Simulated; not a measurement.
# BrSmBi2Cd4, r2SCAN: a self-consistent calculation at fixed positions

Program: an electronic-structure code (development build), plane waves with its own PAW datasets. The cell is a known structure type with other elements put in, at an estimated volume. It was generated, and needn't be a real material.

## Input

Lengths are in Å, energies in eV and positions fractional. Keys for the starting density, mixing and convergence are left out.

```yaml
crystal:
  lattice:
    - [4.372905, 0.0, 0.0]
    - [0.0, 4.372905, 0.0]
    - [0.0, 0.0, 10.286686]
  atoms:
    - { symbol: Br, position: [0.0, 0.0, 0.5] }
    - { symbol: Sm, position: [0.0, 0.0, 0.0] }
    - { symbol: Bi, position: [0.5, 0.5, 0.7256] }
    - { symbol: Bi, position: [0.5, 0.5, 0.2744] }
    - { symbol: Cd, position: [0.5, 0.0, 0.841] }
    - { symbol: Cd, position: [0.0, 0.5, 0.841] }
    - { symbol: Cd, position: [0.5, 0.0, 0.159] }
    - { symbol: Cd, position: [0.0, 0.5, 0.159] }
kpoints:
  mp_grid: { grid: [4, 4, 2], shift: [0.0, 0.0, 0.0] }
magnetization:
  spin_polarized: false
scf:
  occupations: { method: cold, width: 0.0259 }
hamiltonian:
  pseudopotentials: { kind: paw }
  xc: r2scan
basis:
  ecutwfc: 500
```

## Result

- Free energy: -68932.0750 eV per cell, -8616.5094 eV per atom (its zero depends on the PAW datasets)
- Energy extrapolated to zero smearing: -68932.0748 eV per cell
- Valence electrons: 133
- k-points at the start of the run: 20 (the crystal's symmetry wasn't imposed)
- Spin: not polarised

Electrons near each atom are the smooth valence density's integral over a sphere (radii in Å: Br 1.40, Sm 1.40, Bi 1.40, Cd 1.40). The spheres may overlap, only waves up to 11 Å⁻¹ are summed, and the values aren't ionic charges.

| Atom | Electrons |
|---|---|
| Br 1 | 6.03 |
| Sm 2 | 14.25 |
| Bi 3 | 13.27 |
| Bi 4 | 13.27 |
| Cd 5 | 19.30 |
| Cd 6 | 19.31 |
| Cd 7 | 19.30 |
| Cd 8 | 19.31 |

Long-wave Fourier components of the smooth valence density, as its integral over the cell times exp(-iG·r), in electrons:

| h k l | d, Å | Re | Im |
|---|---|---|---|
| 0 0 1 | 10.287 | 45.6 | 0.00 |
| 0 0 2 | 5.143 | -32.6 | 0.00 |
| 0 1 0 | 4.373 | -5.12 | 0.00 |
| 1 0 0 | 4.373 | -5.12 | 0.00 |
| 0 1 1 | 4.024 | 9.64 | 0.00 |
| 0 1 -1 | 4.024 | 9.64 | 0.00 |
| 1 0 1 | 4.024 | 9.62 | 0.00 |
| 1 0 -1 | 4.024 | 9.62 | 0.00 |
| 0 0 3 | 3.429 | -43.6 | 0.00 |
| 0 1 2 | 3.332 | 29.8 | 0.00 |
| 0 1 -2 | 3.332 | 29.8 | 0.00 |
| 1 0 2 | 3.332 | 29.8 | 0.00 |
| 1 0 -2 | 3.332 | 29.8 | 0.00 |
| 1 1 0 | 3.092 | -26.6 | 0.00 |

This state isn't known to be the ground state.
